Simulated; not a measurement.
# CaSi6, r2SCAN: a self-consistent calculation at fixed positions

Program: an electronic-structure code (development build), plane waves with its own PAW datasets. The cell is a known structure type with other elements put in, at an estimated volume. It was generated, and needn't be a real material.

## Input

Lengths are in Å, energies in eV and positions fractional. Keys for the starting density, mixing and convergence are left out.

```yaml
crystal:
  lattice:
    - [5.081274, 0.0, 0.0]
    - [0.0, 5.081274, 0.0]
    - [0.0, 0.0, 5.081274]
  atoms:
    - { symbol: Ca, position: [0.5, 0.5, 0.5] }
    - { symbol: Si, position: [0.0, 0.0, 0.293] }
    - { symbol: Si, position: [0.0, 0.0, 0.707] }
    - { symbol: Si, position: [0.293, 0.0, 0.0] }
    - { symbol: Si, position: [0.707, 0.0, 0.0] }
    - { symbol: Si, position: [0.0, 0.293, 0.0] }
    - { symbol: Si, position: [0.0, 0.707, 0.0] }
kpoints:
  mp_grid: { grid: [4, 4, 4], shift: [0.0, 0.0, 0.0] }
magnetization:
  spin_polarized: false
scf:
  occupations: { method: fermi_dirac }
  lower_state_search: "off"
hamiltonian:
  pseudopotentials: { kind: paw }
  xc: r2scan
basis:
  ecutwfc: 500
```

## Result

- Free energy: -5644.5076 eV per cell, -806.3582 eV per atom (its zero depends on the PAW datasets)
- Energy extrapolated to zero smearing: -5644.4155 eV per cell
- Valence electrons: 34
- k-points at the start of the run: 10
- Spin: not polarised

Electrons near each atom are the smooth valence density's integral over a sphere (radii in Å: Ca 1.40, Si 1.40). The spheres may overlap, only waves up to 11 Å⁻¹ are summed, and the values aren't ionic charges.

| Atom | Electrons |
|---|---|
| Ca 1 | 8.25 |
| Si 2 | 4.69 |
| Si 3 | 4.69 |
| Si 4 | 4.69 |
| Si 5 | 4.69 |
| Si 6 | 4.69 |
| Si 7 | 4.69 |

Long-wave Fourier components of the smooth valence density, as its integral over the cell times exp(-iG·r), in electrons:

| h k l | d, Å | Re | Im |
|---|---|---|---|
| 0 0 1 | 5.081 | 1.47 | 0.00 |
| 0 1 0 | 5.081 | 1.47 | 0.00 |
| 1 0 0 | 5.081 | 1.47 | 0.00 |
| 0 1 1 | 3.593 | 7.91 | 0.00 |
| 0 1 -1 | 3.593 | 7.91 | 0.00 |
| 1 0 1 | 3.593 | 7.91 | 0.00 |
| 1 0 -1 | 3.593 | 7.91 | 0.00 |
| 1 1 0 | 3.593 | 7.91 | 0.00 |
| 1 -1 0 | 3.593 | 7.91 | 0.00 |
| 1 1 1 | 2.934 | -6.85 | 0.00 |
| 1 1 -1 | 2.934 | -6.85 | 0.00 |
| 1 -1 1 | 2.934 | -6.85 | 0.00 |
| 1 -1 -1 | 2.934 | -6.85 | 0.00 |
| 0 0 2 | 2.541 | 6.42 | 0.00 |

This state isn't known to be the ground state.
